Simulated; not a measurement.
# Si2ThOs2, HSE06: a self-consistent calculation at fixed positions

Program: an electronic-structure code (development build), plane waves with its own PAW datasets. The cell is strained, with displaced atoms. It was generated, and needn't be a real material.

## Input

Lengths are in Å, energies in eV and positions fractional. Keys for the starting density, mixing and convergence are left out.

```yaml
crystal:
  lattice:
    - [-0.000787, 4.227836, -0.000848]
    - [4.228399, -0.000787, 0.00182]
    - [2.111676, 2.114517, -4.949795]
  atoms:
    - { symbol: Si, position: [0.415438, 0.38474, 0.264962], spin: 0.0 }
    - { symbol: Si, position: [0.55857, 0.643191, 0.814148], spin: 0.0 }
    - { symbol: Th, position: [0.971319, 0.919796, 0.014604], spin: 0.0 }
    - { symbol: Os, position: [0.720214, 0.130241, 0.468263], spin: 2.0 }
    - { symbol: Os, position: [0.21667, 0.697744, 0.520338], spin: 2.0 }
kpoints:
  mp_grid: { grid: [3, 3, 2], shift: [0, 0, 0] }
magnetization:
  spin_polarized: true
scf:
  occupations: { method: fermi_dirac }
hamiltonian:
  pseudopotentials: { kind: paw }
  xc: hse06
basis:
  ecutwfc: 420
```

## Result

The hybrid ran on the mesh above. Its free energy and density were then corrected to a 5×5×4 mesh, by adding the change that a PBE run showed between the two meshes.

- Free energy: -37280.4365 eV per cell, -7456.0873 eV per atom (its zero depends on the PAW datasets)
- Valence electrons: 52
- k-points at the start of the run: 10
- Spin: collinear, with every site's spin moment under 0.01 μB

Electrons near each atom are the smooth valence density's integral over a sphere (radii in Å: Si 1.40, Th 1.40, Os 1.40). The spheres may overlap, only waves up to 11 Å⁻¹ are summed, and the values aren't ionic charges.

| Atom | Electrons |
|---|---|
| Si 1 | 4.56 |
| Si 2 | 4.16 |
| Th 3 | 8.59 |
| Os 4 | 15.37 |
| Os 5 | 15.03 |

Long-wave Fourier components of the smooth valence density, as its integral over the cell times exp(-iG·r), in electrons:

| h k l | d, Å | Re | Im |
|---|---|---|---|
| 0 0 1 | 4.950 | -17.1 | -1.84 |
| 0 1 0 | 3.890 | 6.60 | 5.55 |
| 1 0 1 | 3.889 | 7.16 | 1.67 |
| 1 0 0 | 3.888 | 2.58 | 0.88 |
| 0 1 1 | 3.887 | -4.56 | -1.11 |
| 1 -1 0 | 2.990 | -11.2 | 5.17 |
| 1 1 1 | 2.989 | -6.90 | -10.5 |
| 0 1 -1 | 2.603 | 2.27 | 1.29 |
| 1 0 2 | 2.602 | -1.11 | -1.71 |
| 1 0 -1 | 2.601 | 0.32 | 0.35 |
| 0 1 2 | 2.600 | 9.38 | 5.10 |
| 1 -1 1 | 2.561 | 16.4 | -5.55 |
| 1 1 0 | 2.559 | 13.2 | 11.6 |
| 1 -1 -1 | 2.558 | 16.0 | -5.43 |

This state isn't known to be the ground state.
